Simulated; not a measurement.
# Ir4Sr2, r2SCAN: a self-consistent calculation at fixed positions

Program: an electronic-structure code (development build), plane waves with its own PAW datasets. The cell is a slab in vacuum. It was generated, and needn't be a real material.

## Input

Lengths are in Å, energies in eV and positions fractional. Keys for the starting density, mixing and convergence are left out.

```yaml
crystal:
  lattice:
    - [5.185256, 0.0, 0.0]
    - [2.402137, -4.568293, 0.0]
    - [0.0, 0.0, 12.665116]
  atoms:
    - { symbol: Ir, position: [0.748922, 0.613148, 0.076095] }
    - { symbol: Ir, position: [0.655351, 0.203202, 0.07141] }
    - { symbol: Ir, position: [0.807044, 0.841861, 0.247754] }
    - { symbol: Ir, position: [0.219938, 0.68723, 0.080631] }
    - { symbol: Sr, position: [0.155365, 0.216704, 0.188149] }
    - { symbol: Sr, position: [0.529122, 0.557446, 0.284985] }
kpoints:
  mp_grid: { grid: [4, 4, 1], shift: [0.5, 0.5, 0.0] }
magnetization:
  spin_polarized: false
scf:
  occupations: { method: fermi_dirac }
  lower_state_search: "off"
hamiltonian:
  pseudopotentials: { kind: paw }
  xc: r2scan
basis:
  ecutwfc: 500
```

## Result

- Free energy: -54899.2388 eV per cell, -9149.8731 eV per atom (its zero depends on the PAW datasets)
- Energy extrapolated to zero smearing: -54899.1226 eV per cell
- Valence electrons: 88
- k-points at the start of the run: 8
- Spin: not polarised

Electrons near each atom are the smooth valence density's integral over a sphere (radii in Å: Ir 1.40, Sr 1.40). The spheres may overlap, only waves up to 11 Å⁻¹ are summed, and the values aren't ionic charges.

| Atom | Electrons |
|---|---|
| Ir 1 | 16.23 |
| Ir 2 | 16.08 |
| Ir 3 | 16.09 |
| Ir 4 | 16.05 |
| Sr 5 | 8.42 |
| Sr 6 | 8.34 |

Long-wave Fourier components of the smooth valence density, as its integral over the cell times exp(-iG·r), in electrons:

| h k l | d, Å | Re | Im |
|---|---|---|---|
| 0 0 1 | 12.665 | 45.8 | -57.1 |
| 0 0 2 | 6.333 | -2.42 | -39.3 |
| 1 0 0 | 4.589 | -3.19 | 19.4 |
| 0 1 0 | 4.568 | -8.99 | 15.2 |
| 1 1 0 | 4.428 | 3.82 | 9.87 |
| 1 0 1 | 4.315 | 11.1 | 8.13 |
| 1 0 -1 | 4.315 | -14.5 | 7.46 |
| 0 1 1 | 4.297 | 3.76 | 6.92 |
| 0 1 -1 | 4.297 | -19.4 | 1.00 |
| 0 0 3 | 4.222 | 2.38 | -17.1 |
| 1 1 1 | 4.180 | 12.4 | 7.01 |
| 1 1 -1 | 4.180 | 0.24 | 3.82 |
| 1 0 2 | 3.716 | -0.34 | -3.41 |
| 1 0 -2 | 3.716 | -8.16 | -0.64 |

This state isn't known to be the ground state.
